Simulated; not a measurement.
# Gd2Sb2, PBE +U: a self-consistent calculation at fixed positions

Program: an electronic-structure code (development build), plane waves with its own PAW datasets. The cell matches entry 9008639 of the Crystallography Open Database, at 1.034 times its volume per atom.

## Input

Lengths are in Å, energies in eV and positions fractional. Keys for the starting density, mixing and convergence are left out.

```yaml
crystal:
  lattice:
    - [3.1428335, 3.1428335, 6.285667]
    - [6.285667, 3.1428335, 3.1428335]
    - [3.1428335, 6.285667, 3.1428335]
  atoms:
    - { symbol: Gd, position: [0.0, 0.0, 0.0] }
    - { symbol: Gd, position: [0.5, 0.5, 0.5] }
    - { symbol: Sb, position: [0.25, 0.25, 0.25] }
    - { symbol: Sb, position: [0.75, 0.75, 0.75] }
kpoints:
  mp_grid: { grid: [5, 5, 5], shift: [0.0, 0.0, 0.0] }
magnetization:
  spin_polarized: true
scf:
  occupations: { method: fermi_dirac }
hamiltonian:
  pseudopotentials: { kind: paw }
  xc: pbe
  hubbard:
    projectors: all-electron-ortho-atomic
    sites: [{ species: Gd, l: f, u_eff: 5.2 }]
basis:
  ecutwfc: 420
```

## Result

- Free energy: -31637.7397 eV per cell, -7909.4349 eV per atom (its zero depends on the PAW datasets)
- Energy extrapolated to zero smearing: -31637.7295 eV per cell
- Valence electrons: 66
- k-points at the start of the run: 63 (the crystal's symmetry wasn't imposed)
- Spin: collinear
- Total spin moment of the cell: about 0.0 μB

Electrons near each atom are the smooth valence density's integral over a sphere (radii in Å: Gd 1.40, Sb 1.40). The spheres may overlap, only waves up to 11 Å⁻¹ are summed, and the values aren't ionic charges. The spin moments are the program's own, from other spheres that don't overlap.

| Atom | Electrons | Spin moment, μB |
|---|---|---|
| Gd 1 | 15.62 | 7.09 |
| Gd 2 | 15.62 | -7.09 |
| Sb 3 | 13.28 | 0.00 |
| Sb 4 | 13.28 | 0.00 |

Long-wave Fourier components of the smooth valence density, as its integral over the cell times exp(-iG·r), in electrons:

| h k l | d, Å | Re | Im |
|---|---|---|---|
| 0 1 1 | 3.629 | 3.24 | 0.00 |
| 1 0 1 | 3.629 | 3.24 | 0.00 |
| 1 1 0 | 3.629 | 3.24 | 0.00 |
| 2 2 2 | 3.629 | 3.25 | 0.00 |
| 2 1 1 | 3.143 | 39.9 | 0.00 |
| 1 1 2 | 3.143 | 39.9 | 0.00 |
| 1 2 1 | 3.143 | 39.9 | 0.00 |
| 1 0 -1 | 2.222 | 28.2 | 0.00 |
| 1 -1 0 | 2.222 | 28.2 | 0.00 |
| 0 1 -1 | 2.222 | 28.2 | 0.00 |
| 3 2 3 | 2.222 | 28.2 | 0.00 |
| 3 3 2 | 2.222 | 28.2 | 0.00 |
| 2 3 3 | 2.222 | 28.2 | 0.00 |
| 2 0 0 | 1.895 | 1.16 | 0.00 |

This state isn't known to be the ground state.
